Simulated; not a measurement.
# Cu2Br4Lu2H4, r2SCAN: a self-consistent calculation at fixed positions

Program: an electronic-structure code (development build), plane waves with its own PAW datasets. The cell is a stack of two films. It was generated, and needn't be a real material.

## Input

Lengths are in Å, energies in eV and positions fractional. Keys for the starting density, mixing and convergence are left out.

```yaml
crystal:
  lattice:
    - [3.421538, 0.006463, -0.003078]
    - [-1.704625, 3.244456, -0.001457]
    - [-0.017063, -0.017469, 18.952406]
  atoms:
    - { symbol: Cu, position: [0.226863, 0.314066, 0.294524] }
    - { symbol: Cu, position: [0.588186, 0.246195, 0.640536] }
    - { symbol: Br, position: [0.708184, 0.437718, 0.226098] }
    - { symbol: Br, position: [0.236207, 0.493485, 0.556989] }
    - { symbol: Br, position: [0.093737, 0.000422, 0.035997] }
    - { symbol: Br, position: [0.605502, 0.02217, 0.37948] }
    - { symbol: Lu, position: [0.914874, 0.558432, 0.769331] }
    - { symbol: Lu, position: [0.178686, 0.163559, 0.894671] }
    - { symbol: H, position: [0.186477, 0.203176, 0.784481] }
    - { symbol: H, position: [0.46688, 0.78243, 0.950747] }
    - { symbol: H, position: [0.508127, 0.828201, 0.732548] }
    - { symbol: H, position: [0.810959, 0.565466, 0.874735] }
kpoints:
  mp_grid: { grid: [6, 6, 1], shift: [0.0, 0.5, 0.5] }
magnetization:
  spin_polarized: false
scf:
  occupations: { method: fermi_dirac, width: 0.0357 }
  lower_state_search: "off"
hamiltonian:
  pseudopotentials: { kind: paw }
  xc: r2scan
basis:
  ecutwfc: 500
```

## Result

- Free energy: -53988.0779 eV per cell, -4499.0065 eV per atom (its zero depends on the PAW datasets)
- Energy extrapolated to zero smearing: -53988.0584 eV per cell
- Valence electrons: 120
- k-points at the start of the run: 18
- Spin: not polarised

Electrons near each atom are the smooth valence density's integral over a sphere (radii in Å: Cu 1.40, Br 1.40, Lu 1.40, H 0.66). The spheres may overlap, only waves up to 11 Å⁻¹ are summed, and the values aren't ionic charges.

| Atom | Electrons |
|---|---|
| Cu 1 | 18.95 |
| Cu 2 | 18.29 |
| Br 3 | 6.52 |
| Br 4 | 6.10 |
| Br 5 | 6.01 |
| Br 6 | 6.08 |
| Lu 7 | 23.12 |
| Lu 8 | 23.00 |
| H 9 | 0.76 |
| H 10 | 0.61 |
| H 11 | 0.69 |
| H 12 | 0.76 |

Long-wave Fourier components of the smooth valence density, as its integral over the cell times exp(-iG·r), in electrons:

| h k l | d, Å | Re | Im |
|---|---|---|---|
| 0 0 1 | 18.952 | 3.36 | 28.4 |
| 0 0 2 | 9.476 | -32.5 | 19.7 |
| 0 0 3 | 6.317 | 14.2 | 21.6 |
| 0 0 4 | 4.738 | -4.50 | -13.6 |
| 0 0 5 | 3.791 | -10.6 | -4.31 |
| 0 1 0 | 3.248 | -12.7 | -38.5 |
| 0 1 -1 | 3.202 | 10.2 | 8.96 |
| 0 1 1 | 3.200 | 9.21 | -2.91 |
| 0 0 6 | 3.159 | -19.8 | 14.9 |
| 0 1 -2 | 3.074 | 20.3 | 0.79 |
| 0 1 2 | 3.071 | 30.9 | 11.4 |
| 1 0 0 | 3.032 | 10.6 | -13.5 |
| 1 -1 0 | 3.022 | 10.5 | -19.3 |
| 1 0 -1 | 2.995 | 32.3 | -20.6 |

This state isn't known to be the ground state.
